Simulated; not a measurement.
# Mg2Si2Zr, PBE: a self-consistent calculation at fixed positions

Program: an electronic-structure code (development build), plane waves with its own PAW datasets. The cell is a known structure type with other elements put in, at an estimated volume. It was generated, and needn't be a real material.

## Input

Lengths are in Å, energies in eV and positions fractional. Keys for the starting density, mixing and convergence are left out.

```yaml
crystal:
  lattice:
    - [4.080456, 0.0, 0.0]
    - [0.0, 4.080456, 0.0]
    - [0.0, 0.0, 5.535018]
  atoms:
    - { symbol: Mg, position: [0.0, 0.5, 0.5] }
    - { symbol: Mg, position: [0.5, 0.0, 0.5] }
    - { symbol: Si, position: [0.5, 0.5, 0.24] }
    - { symbol: Si, position: [0.5, 0.5, 0.76] }
    - { symbol: Zr, position: [0.0, 0.0, 0.0] }
kpoints:
  mp_grid: { grid: [5, 5, 3], shift: [0.5, 0.5, 0.5] }
magnetization:
  spin_polarized: false
scf:
  occupations: { method: cold, width: 0.057 }
  lower_state_search: "off"
hamiltonian:
  pseudopotentials: { kind: paw }
  xc: pbe
basis:
  ecutwfc: 420
```

## Result

- Free energy: -9302.7599 eV per cell, -1860.5520 eV per atom (its zero depends on the PAW datasets)
- Energy extrapolated to zero smearing: -9302.7601 eV per cell
- Valence electrons: 40
- k-points at the start of the run: 12
- Spin: not polarised

Electrons near each atom are the smooth valence density's integral over a sphere (radii in Å: Mg 1.40, Si 1.40, Zr 1.40). The spheres may overlap, only waves up to 11 Å⁻¹ are summed, and the values aren't ionic charges.

| Atom | Electrons |
|---|---|
| Mg 1 | 9.37 |
| Mg 2 | 9.37 |
| Si 3 | 3.44 |
| Si 4 | 3.44 |
| Zr 5 | 9.76 |

Long-wave Fourier components of the smooth valence density, as its integral over the cell times exp(-iG·r), in electrons:

| h k l | d, Å | Re | Im |
|---|---|---|---|
| 0 0 1 | 5.535 | -7.84 | 0.00 |
| 0 1 0 | 4.080 | 3.73 | 0.00 |
| 1 0 0 | 4.080 | 3.73 | 0.00 |
| 0 1 1 | 3.284 | 6.34 | 0.00 |
| 0 1 -1 | 3.284 | 6.34 | 0.00 |
| 1 0 1 | 3.284 | 6.34 | 0.00 |
| 1 0 -1 | 3.284 | 6.34 | 0.00 |
| 1 1 0 | 2.885 | -6.50 | 0.00 |
| 1 -1 0 | 2.885 | -6.50 | 0.00 |
| 0 0 2 | 2.768 | 17.1 | 0.00 |
| 1 1 1 | 2.559 | 17.9 | 0.00 |
| 1 1 -1 | 2.559 | 17.9 | 0.00 |
| 1 -1 1 | 2.559 | 17.9 | 0.00 |
| 1 -1 -1 | 2.559 | 17.9 | 0.00 |

This state isn't known to be the ground state.
